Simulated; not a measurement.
# DyO4Pt2Cl, PBE: a self-consistent calculation at fixed positions

Program: an electronic-structure code (development build), plane waves with its own PAW datasets. The cell is a known structure type with other elements put in, then strained and with its atoms displaced. It was generated, and needn't be a real material.

## Input

Lengths are in Å, energies in eV and positions fractional. Keys for the starting density, mixing and convergence are left out.

```yaml
crystal:
  lattice:
    - [3.641665, 0.038734, 0.042251]
    - [0.038734, 3.676239, 0.088898]
    - [0.097639, 0.205437, 8.053244]
  atoms:
    - { symbol: Dy, position: [0.043661, 0.070223, 0.988496] }
    - { symbol: O, position: [0.472155, 0.02674, 0.842832] }
    - { symbol: O, position: [0.004129, 0.527712, 0.839276] }
    - { symbol: O, position: [0.487513, 0.059544, 0.175999] }
    - { symbol: O, position: [0.993567, 0.529695, 0.146304] }
    - { symbol: Pt, position: [0.523394, 0.485383, 0.710716] }
    - { symbol: Pt, position: [0.527668, 0.539739, 0.280403] }
    - { symbol: Cl, position: [0.963575, 0.007017, 0.498566] }
kpoints:
  mp_grid: { grid: [5, 5, 3], shift: [0.5, 0.0, 0.0] }
magnetization:
  spin_polarized: false
scf:
  occupations: { method: fermi_dirac }
  lower_state_search: "off"
hamiltonian:
  pseudopotentials: { kind: paw }
  xc: pbe
basis:
  ecutwfc: 420
```

## Result

- Free energy: -38992.1047 eV per cell, -4874.0131 eV per atom (its zero depends on the PAW datasets)
- Energy extrapolated to zero smearing: -38991.7758 eV per cell
- Valence electrons: 87
- k-points at the start of the run: 38
- Spin: not polarised

Electrons near each atom are the smooth valence density's integral over a sphere (radii in Å: Dy 1.40, O 0.95, Pt 1.40, Cl 1.28). The spheres may overlap, only waves up to 11 Å⁻¹ are summed, and the values aren't ionic charges.

| Atom | Electrons |
|---|---|
| Dy 1 | 18.58 |
| O 2 | 5.76 |
| O 3 | 5.70 |
| O 4 | 5.68 |
| O 5 | 5.67 |
| Pt 6 | 16.90 |
| Pt 7 | 16.95 |
| Cl 8 | 6.12 |

Long-wave Fourier components of the smooth valence density, as its integral over the cell times exp(-iG·r), in electrons:

| h k l | d, Å | Re | Im |
|---|---|---|---|
| 0 0 1 | 8.044 | 17.1 | 1.02 |
| 0 0 2 | 4.022 | -12.9 | 1.17 |
| 0 1 0 | 3.672 | -7.42 | -5.26 |
| 1 0 0 | 3.640 | -6.45 | -0.05 |
| 0 1 1 | 3.405 | 16.1 | -5.80 |
| 1 0 1 | 3.345 | 16.1 | -4.45 |
| 1 0 -1 | 3.288 | 13.6 | -7.43 |
| 0 1 -1 | 3.280 | 9.06 | -6.42 |
| 0 1 2 | 2.781 | 29.3 | -2.39 |
| 1 0 2 | 2.730 | 33.9 | -2.82 |
| 0 0 3 | 2.681 | 4.03 | 3.74 |
| 1 0 -2 | 2.669 | 31.0 | -6.62 |
| 0 1 -2 | 2.648 | 30.0 | -9.27 |
| 1 1 0 | 2.612 | 13.5 | -8.81 |

This state isn't known to be the ground state.
